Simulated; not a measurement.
# C7H8, r2SCAN: a self-consistent calculation at fixed positions

Program: an electronic-structure code (development build), plane waves with its own PAW datasets. The system is an isolated atom, molecule or cluster in a periodic box.

## Input

Lengths are in Å, energies in eV and positions fractional. Keys for the starting density, mixing and convergence are left out.

```yaml
crystal:
  lattice:
    - [15.167177, 0.0, 0.0]
    - [0.0, 13.599862, 0.0]
    - [0.0, 0.0, 16.716158]
  atoms:
    - { symbol: C, position: [0.538221781, 0.459887403, 0.541117173] }
    - { symbol: C, position: [0.582387458, 0.447273566, 0.461004224] }
    - { symbol: C, position: [0.533718196, 0.483646817, 0.397456521] }
    - { symbol: C, position: [0.45074516, 0.547778466, 0.402424453] }
    - { symbol: C, position: [0.422782646, 0.562080582, 0.479187155] }
    - { symbol: C, position: [0.463180904, 0.512794101, 0.544077725] }
    - { symbol: C, position: [0.432185177, 0.539589723, 0.626115787] }
    - { symbol: H, position: [0.57804411, 0.439449426, 0.585953789] }
    - { symbol: H, position: [0.636685467, 0.405184698, 0.450118194] }
    - { symbol: H, position: [0.554739804, 0.478475413, 0.329648479] }
    - { symbol: H, position: [0.418176243, 0.56660872, 0.351984628] }
    - { symbol: H, position: [0.363314533, 0.591318339, 0.487276104] }
    - { symbol: H, position: [0.378147515, 0.594815302, 0.633890734] }
    - { symbol: H, position: [0.477864688, 0.559290723, 0.670351521] }
    - { symbol: H, position: [0.406879162, 0.470720521, 0.661230791] }
kpoints:
  mp_grid: { grid: [1, 1, 1], shift: [0.0, 0.0, 0.0] }
magnetization:
  spin_polarized: false
scf:
  occupations: { method: fixed }
  lower_state_search: "off"
hamiltonian:
  pseudopotentials: { kind: paw }
  xc: r2scan
basis:
  ecutwfc: 500
```

## Result

- Free energy: -1887.9108 eV per cell, -125.8607 eV per atom (its zero depends on the PAW datasets)
- Valence electrons: 36
- k-points at the start of the run: 1
- Spin: not polarised

Electrons near each atom are the smooth valence density's integral over a sphere (radii in Å: C 1.06, H 0.66). The spheres may overlap, only waves up to 11 Å⁻¹ are summed, and the values aren't ionic charges.

| Atom | Electrons |
|---|---|
| C 1 | 4.71 |
| C 2 | 4.60 |
| C 3 | 4.40 |
| C 4 | 4.61 |
| C 5 | 4.83 |
| C 6 | 4.81 |
| C 7 | 4.62 |
| H 8 | 0.99 |
| H 9 | 0.96 |
| H 10 | 0.78 |
| H 11 | 0.98 |
| H 12 | 1.01 |
| H 13 | 0.85 |
| H 14 | 0.93 |
| H 15 | 0.79 |

Long-wave Fourier components of the smooth valence density, as its integral over the cell times exp(-iG·r), in electrons:

| h k l | d, Å | Re | Im |
|---|---|---|---|
| 0 0 1 | 16.716 | -29.9 | -0.33 |
| 1 0 0 | 15.167 | -32.1 | -2.88 |
| 0 1 0 | 13.600 | -33.4 | 1.87 |
| 1 0 1 | 11.233 | 28.7 | 2.30 |
| 1 0 -1 | 11.233 | 24.5 | 1.48 |
| 0 1 1 | 10.550 | 27.2 | -0.88 |
| 0 1 -1 | 10.550 | 28.2 | -1.51 |
| 1 1 0 | 10.126 | 33.6 | 0.98 |
| 1 -1 0 | 10.126 | 26.0 | 4.19 |
| 1 1 1 | 8.661 | -29.6 | -1.20 |
| 1 1 -1 | 8.661 | -26.4 | -0.16 |
| 1 -1 1 | 8.661 | -23.8 | -2.95 |
| 1 -1 -1 | 8.661 | -19.0 | -2.44 |
| 0 0 2 | 8.358 | 16.0 | 1.32 |

This state isn't known to be the ground state.
